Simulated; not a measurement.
# Sc3OsC4, PBE with spin-orbit coupling: a self-consistent calculation at fixed positions

Program: an electronic-structure code (development build), plane waves with its own PAW datasets. The cell is strained, with displaced atoms. It was generated, and needn't be a real material.

## Input

Lengths are in Å, energies in eV and positions fractional. Keys for the starting density, mixing and convergence are left out.

```yaml
crystal:
  lattice:
    - [0.085745, 4.511943, -0.026824]
    - [3.203747, 0.063688, -0.021942]
    - [1.685494, 2.324815, -6.424587]
  atoms:
    - { symbol: Sc, position: [0.507262, 0.046678, 0.976683] }
    - { symbol: Sc, position: [0.188396, 0.219301, 0.622827] }
    - { symbol: Sc, position: [0.796637, 0.781382, 0.369271] }
    - { symbol: Os, position: [0.993145, 0.50364, 0.004608] }
    - { symbol: C, position: [0.523316, 0.366479, 0.265486] }
    - { symbol: C, position: [0.212585, 0.366347, 0.245152] }
    - { symbol: C, position: [0.467634, 0.622355, 0.76994] }
    - { symbol: C, position: [0.770302, 0.603936, 0.769891] }
kpoints:
  mp_grid: { grid: [4, 6, 3], shift: [0.0, 0.0, 0.5] }
magnetization:
  noncollinear: true
  spin_orbit: true
scf:
  occupations: { method: fermi_dirac }
hamiltonian:
  pseudopotentials: { kind: paw_fr }
  xc: pbe
basis:
  ecutwfc: 420
```

## Result

- Free energy: -18827.4090 eV per cell, -2353.4261 eV per atom (its zero depends on the PAW datasets)
- Energy extrapolated to zero smearing: -18827.3655 eV per cell
- Valence electrons: 65
- k-points at the start of the run: 38
- Spin: spinor wavefunctions, with every site's spin moment under 0.01 μB

Electrons near each atom are the smooth valence density's integral over a sphere (radii in Å: Sc 1.40, Os 1.40, C 1.06). The spheres may overlap, only waves up to 11 Å⁻¹ are summed, and the values aren't ionic charges.

| Atom | Electrons |
|---|---|
| Sc 1 | 10.40 |
| Sc 2 | 9.80 |
| Sc 3 | 9.88 |
| Os 4 | 15.16 |
| C 5 | 4.09 |
| C 6 | 4.08 |
| C 7 | 4.34 |
| C 8 | 4.35 |

Long-wave Fourier components of the smooth valence density, as its integral over the cell times exp(-iG·r), in electrons:

| h k l | d, Å | Re | Im |
|---|---|---|---|
| 0 0 1 | 6.399 | 10.8 | 0.62 |
| 1 0 1 | 4.268 | 6.06 | -0.27 |
| 1 0 0 | 4.238 | 4.26 | 1.04 |
| 0 0 2 | 3.200 | 5.91 | 3.04 |
| 1 0 2 | 3.117 | -6.27 | -3.91 |
| 0 1 1 | 3.115 | -2.53 | -0.25 |
| 0 1 0 | 3.097 | -7.46 | -2.17 |
| 1 0 -1 | 3.082 | -5.04 | 2.07 |
| 1 1 1 | 2.660 | 2.15 | 2.06 |
| 0 1 2 | 2.577 | -7.64 | -0.49 |
| 1 -1 0 | 2.564 | 2.28 | -1.43 |
| 0 1 -1 | 2.545 | -6.44 | -1.37 |
| 1 1 2 | 2.471 | -17.3 | 0.76 |
| 1 1 0 | 2.441 | -20.9 | 0.92 |

This state isn't known to be the ground state.
